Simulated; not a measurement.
# Al2H6, a composed functional: a self-consistent calculation at fixed positions

Program: an electronic-structure code (development build), plane waves with its own PAW datasets. The cell is strained, with displaced atoms. It was generated, and needn't be a real material.

## Input

Lengths are in Å, energies in eV and positions fractional. Keys for the starting density, mixing and convergence are left out.

```yaml
crystal:
  lattice:
    - [2.102657, 3.704856, -0.086341]
    - [-2.330659, 3.836493, 0.063922]
    - [-0.056879, -2.525229, 3.967943]
  atoms:
    - { symbol: Al, position: [0.011072, 0.944295, 0.929791] }
    - { symbol: Al, position: [0.508643, 0.464356, 0.48296] }
    - { symbol: H, position: [0.846492, 0.638528, 0.764757] }
    - { symbol: H, position: [0.193969, 0.890835, 0.731716] }
    - { symbol: H, position: [0.608407, 0.25901, 0.718827] }
    - { symbol: H, position: [0.124852, 0.328068, 0.279219] }
    - { symbol: H, position: [0.735421, 0.136674, 0.205112] }
    - { symbol: H, position: [0.382155, 0.720009, 0.219172] }
kpoints:
  mp_grid: { grid: [3, 3, 3], shift: [0, 0, 0] }
magnetization:
  spin_polarized: false
scf:
  occupations: { method: gaussian, width: 0.1372 }
hamiltonian:
  pseudopotentials: { kind: paw }
  xc:
    exchange: pbe
    correlation: pbe
    exx: { coeff: 0.322, omega: 0.191 }
basis:
  ecutwfc: 420
```

## Result

The hybrid ran on the mesh above. Its free energy and density were then corrected to a 5×5×5 mesh, by adding the change that a PBE run showed between the two meshes.

- Free energy: -1170.4319 eV per cell, -146.3040 eV per atom (its zero depends on the PAW datasets)
- Valence electrons: 12
- k-points at the start of the run: 14
- Spin: not polarised

Electrons near each atom are the smooth valence density's integral over a sphere (radii in Å: Al 1.40, H 0.66). The spheres may overlap, only waves up to 11 Å⁻¹ are summed, and the values aren't ionic charges.

| Atom | Electrons |
|---|---|
| Al 1 | 2.76 |
| Al 2 | 2.53 |
| H 3 | 0.80 |
| H 4 | 0.83 |
| H 5 | 0.79 |
| H 6 | 0.72 |
| H 7 | 0.73 |
| H 8 | 0.74 |

Long-wave Fourier components of the smooth valence density, as its integral over the cell times exp(-iG·r), in electrons:

| h k l | d, Å | Re | Im |
|---|---|---|---|
| 0 0 1 | 3.954 | -0.01 | 0.31 |
| 0 1 0 | 3.781 | 0.04 | -0.15 |
| 1 1 -1 | 3.598 | 0.40 | -0.22 |
| 1 0 0 | 3.485 | 0.01 | 0.08 |
| 1 0 -1 | 3.239 | 1.73 | -0.38 |
| 0 1 -1 | 3.188 | 2.03 | 0.22 |
| 1 1 0 | 3.166 | 1.93 | 0.27 |
| 0 1 1 | 2.430 | -0.58 | 0.45 |
| 1 1 -2 | 2.340 | -0.91 | 1.05 |
| 1 0 1 | 2.251 | -0.69 | 0.36 |
| 1 2 -1 | 2.241 | -1.80 | -0.44 |
| 1 -1 0 | 2.210 | -1.02 | -0.37 |
| 2 1 -1 | 2.128 | -1.84 | -0.47 |
| 1 0 -2 | 2.057 | -0.33 | -0.45 |

This state isn't known to be the ground state.
